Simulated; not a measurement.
# Sm2Zr2O8, r2SCAN: a self-consistent calculation at fixed positions

Program: an electronic-structure code (development build), plane waves with its own PAW datasets. The cell is a known structure type with other elements put in, at an estimated volume. It was generated, and needn't be a real material.

## Input

Lengths are in Å, energies in eV and positions fractional. Keys for the starting density, mixing and convergence are left out.

```yaml
crystal:
  lattice:
    - [-0.418567, 0.0, 5.115431]
    - [5.433973, 0.0, 0.0]
    - [2.507703, 5.601453, 2.557715]
  atoms:
    - { symbol: Sm, position: [0.87922, 0.12922, 0.24156] }
    - { symbol: Sm, position: [0.12078, 0.87078, 0.75844] }
    - { symbol: Zr, position: [0.35381, 0.60381, 0.29238] }
    - { symbol: Zr, position: [0.64619, 0.39619, 0.70762] }
    - { symbol: O, position: [0.48739, 0.29209, 0.43102] }
    - { symbol: O, position: [0.08159, 0.77689, 0.43102] }
    - { symbol: O, position: [0.51261, 0.70791, 0.56898] }
    - { symbol: O, position: [0.91841, 0.22311, 0.56898] }
    - { symbol: O, position: [0.79063, 0.44823, 0.91134] }
    - { symbol: O, position: [0.29803, 0.14043, 0.91134] }
    - { symbol: O, position: [0.20937, 0.55177, 0.08866] }
    - { symbol: O, position: [0.70197, 0.85957, 0.08866] }
kpoints:
  mp_grid: { grid: [4, 4, 3], shift: [0.0, 0.0, 0.5] }
magnetization:
  spin_polarized: false
scf:
  occupations: { method: fermi_dirac }
  lower_state_search: standard
hamiltonian:
  pseudopotentials: { kind: paw }
  xc: r2scan
basis:
  ecutwfc: 500
```

## Result

- Free energy: -29461.3530 eV per cell, -2455.1128 eV per atom (its zero depends on the PAW datasets)
- Energy extrapolated to zero smearing: -29461.0233 eV per cell
- Valence electrons: 104
- k-points at the start of the run: 26
- Spin: not polarised

Electrons near each atom are the smooth valence density's integral over a sphere (radii in Å: Sm 1.40, Zr 1.40, O 0.95). The spheres may overlap, only waves up to 11 Å⁻¹ are summed, and the values aren't ionic charges.

| Atom | Electrons |
|---|---|
| Sm 1 | 13.53 |
| Sm 2 | 13.53 |
| Zr 3 | 11.34 |
| Zr 4 | 11.34 |
| O 5 | 5.78 |
| O 6 | 5.78 |
| O 7 | 5.78 |
| O 8 | 5.78 |
| O 9 | 5.78 |
| O 10 | 5.78 |
| O 11 | 5.78 |
| O 12 | 5.78 |

Long-wave Fourier components of the smooth valence density, as its integral over the cell times exp(-iG·r), in electrons:

| h k l | d, Å | Re | Im |
|---|---|---|---|
| 0 0 1 | 5.601 | -4.85 | 0.00 |
| 0 1 0 | 4.876 | -1.77 | 0.00 |
| 0 1 1 | 4.876 | 1.77 | 0.00 |
| 1 0 1 | 4.653 | 4.90 | 0.00 |
| 1 0 0 | 4.653 | 4.90 | 0.00 |
| 1 -1 1 | 3.190 | 31.1 | 0.00 |
| 1 -1 -1 | 3.190 | -31.1 | 0.00 |
| 0 1 -1 | 3.074 | 1.58 | 0.00 |
| 0 1 2 | 3.074 | -1.58 | 0.00 |
| 1 0 2 | 3.016 | 2.83 | 0.00 |
| 1 0 -1 | 3.016 | 2.83 | 0.00 |
| 1 1 0 | 3.014 | 28.2 | 0.00 |
| 1 1 2 | 3.014 | -28.2 | 0.00 |
| 0 0 2 | 2.801 | -6.38 | 0.00 |

This state isn't known to be the ground state.
